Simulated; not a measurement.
# CoMn, PBE: a self-consistent calculation at fixed positions

Program: an electronic-structure code (development build), plane waves with its own PAW datasets. The cell is a known structure type with other elements put in, at an estimated volume, with no exact symmetry. It was generated, and needn't be a real material.

## Input

Lengths are in Å, energies in eV and positions fractional. Keys for the starting density, mixing and convergence are left out.

```yaml
crystal:
  lattice:
    - [2.59041341, -0.04109912, 0.02946766]
    - [-1.32255652, 2.31809305, -0.04768152]
    - [0.21490933, 0.01252065, 4.36397542]
  atoms:
    - { symbol: Co, position: [0.3554364, 0.650426284, 0.245529313], spin: 2.73, spin_axis: [-0.50007, -0.24843, 0.82959] }
    - { symbol: Mn, position: [0.673801122, 0.364337469, 0.754461552], spin: 4.1, spin_axis: [0.93038, -0.33757, -0.14297] }
kpoints:
  mp_grid: { grid: [8, 8, 4], shift: [0.0, 0.5, 0.5] }
magnetization:
  noncollinear: true
  spin_orbit: false
scf:
  occupations: { method: fermi_dirac }
hamiltonian:
  pseudopotentials: { kind: paw }
  xc: pbe
basis:
  ecutwfc: 420
```

## Result

The moments were held by a constraint that the input above leaves out: spin_locking {"lock_directions": true}.

- Free energy: -9024.3095 eV per cell, -4512.1547 eV per atom (its zero depends on the PAW datasets)
- Energy extrapolated to zero smearing: -9024.2465 eV per cell
- Valence electrons: 32
- k-points at the start of the run: 128
- Spin: spinor wavefunctions
- Total spin moment of the cell: about (0.9, -0.9, 0.9) μB

Electrons near each atom are the smooth valence density's integral over a sphere (radii in Å: Co 1.39, Mn 1.40). The spheres may overlap, only waves up to 11 Å⁻¹ are summed, and the values aren't ionic charges. The spin moments are the program's own, under a smooth weight round each atom that overlaps its neighbours', so an atom can show some of a neighbour's spin and they needn't add up to the total.

| Atom | Electrons | Spin moment (x, y, z), μB |
|---|---|---|
| Co 1 | 16.63 | -0.69, -0.35, 1.16 |
| Mn 2 | 14.59 | 1.54, -0.56, -0.24 |

Long-wave Fourier components of the smooth valence density, as its integral over the cell times exp(-iG·r), in electrons:

| h k l | d, Å | Re | Im |
|---|---|---|---|
| 0 0 1 | 4.361 | 0.76 | -2.14 |
| 0 1 0 | 2.297 | -11.8 | 2.23 |
| 1 -1 0 | 2.280 | -6.00 | 2.31 |
| 1 0 0 | 2.227 | -10.2 | -0.88 |
| 0 0 2 | 2.180 | -18.3 | -0.12 |
| 1 -1 1 | 2.070 | 16.4 | -0.02 |
| 0 1 -1 | 2.041 | -13.9 | -0.61 |
| 0 1 1 | 2.024 | 13.1 | 0.73 |
| 1 0 1 | 2.022 | -14.5 | 2.42 |
| 1 -1 -1 | 1.974 | -16.0 | 0.12 |
| 1 0 -1 | 1.947 | 13.5 | -2.41 |
| 1 -1 2 | 1.624 | 5.03 | -2.01 |
| 1 0 2 | 1.596 | 6.68 | 1.06 |
| 0 1 -2 | 1.590 | 7.58 | -1.92 |
